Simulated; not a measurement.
# B2HgSe4, PBE: a self-consistent calculation at fixed positions

Program: an electronic-structure code (development build), plane waves with its own PAW datasets. The cell is a known structure type with other elements put in, then strained and with its atoms displaced. It was generated, and needn't be a real material.

## Input

Lengths are in Å, energies in eV and positions fractional. Keys for the starting density, mixing and convergence are left out.

```yaml
crystal:
  lattice:
    - [-0.128932, 5.347772, 0.035746]
    - [5.339786, -0.128932, -0.037995]
    - [2.643416, 2.57368, -5.4621]
  atoms:
    - { symbol: B, position: [0.699233, 0.281399, 0.488984] }
    - { symbol: Hg, position: [0.996061, 0.991702, 0.040122] }
    - { symbol: Se, position: [0.41427, 0.4262, 0.741565] }
    - { symbol: Se, position: [0.605199, 0.177468, 0.259335] }
    - { symbol: Se, position: [0.934196, 0.858531, 0.709851] }
    - { symbol: Se, position: [0.140539, 0.627623, 0.264645] }
    - { symbol: B, position: [0.489459, 0.482445, 0.026336] }
kpoints:
  mp_grid: { grid: [4, 4, 4], shift: [0.0, 0.5, 0.5] }
magnetization:
  spin_polarized: false
scf:
  occupations: { method: fermi_dirac, width: 0.0232 }
  lower_state_search: "off"
hamiltonian:
  pseudopotentials: { kind: paw }
  xc: pbe
basis:
  ecutwfc: 420
```

## Result

- Free energy: -35998.8823 eV per cell, -5142.6975 eV per atom (its zero depends on the PAW datasets)
- Energy extrapolated to zero smearing: -35998.8823 eV per cell
- Valence electrons: 90
- k-points at the start of the run: 32
- Spin: not polarised

Electrons near each atom are the smooth valence density's integral over a sphere (radii in Å: B 1.15, Hg 1.40, Se 1.40). The spheres may overlap, only waves up to 11 Å⁻¹ are summed, and the values aren't ionic charges.

| Atom | Electrons |
|---|---|
| B 1 | 2.40 |
| Hg 2 | 18.84 |
| Se 3 | 15.02 |
| Se 4 | 15.27 |
| Se 5 | 14.79 |
| Se 6 | 15.11 |
| B 7 | 2.47 |

Long-wave Fourier components of the smooth valence density, as its integral over the cell times exp(-iG·r), in electrons:

| h k l | d, Å | Re | Im |
|---|---|---|---|
| 0 0 1 | 5.460 | 10.1 | -5.04 |
| 1 0 0 | 4.824 | 12.4 | -1.40 |
| 0 1 1 | 4.819 | 6.63 | -3.91 |
| 1 0 1 | 4.775 | 11.4 | -3.34 |
| 0 1 0 | 4.768 | 6.84 | 0.72 |
| 1 -1 0 | 3.869 | 14.9 | -10.5 |
| 1 1 1 | 3.688 | 15.0 | -2.28 |
| 1 -1 -1 | 3.186 | 13.9 | -37.2 |
| 1 -1 1 | 3.129 | 13.5 | 40.0 |
| 1 1 2 | 3.057 | 5.03 | -46.6 |
| 1 1 0 | 3.055 | 27.4 | 42.7 |
| 1 0 -1 | 3.026 | 9.45 | -0.39 |
| 0 1 2 | 3.026 | 19.6 | -9.95 |
| 1 0 2 | 2.991 | 13.9 | -4.66 |

This state isn't known to be the ground state.
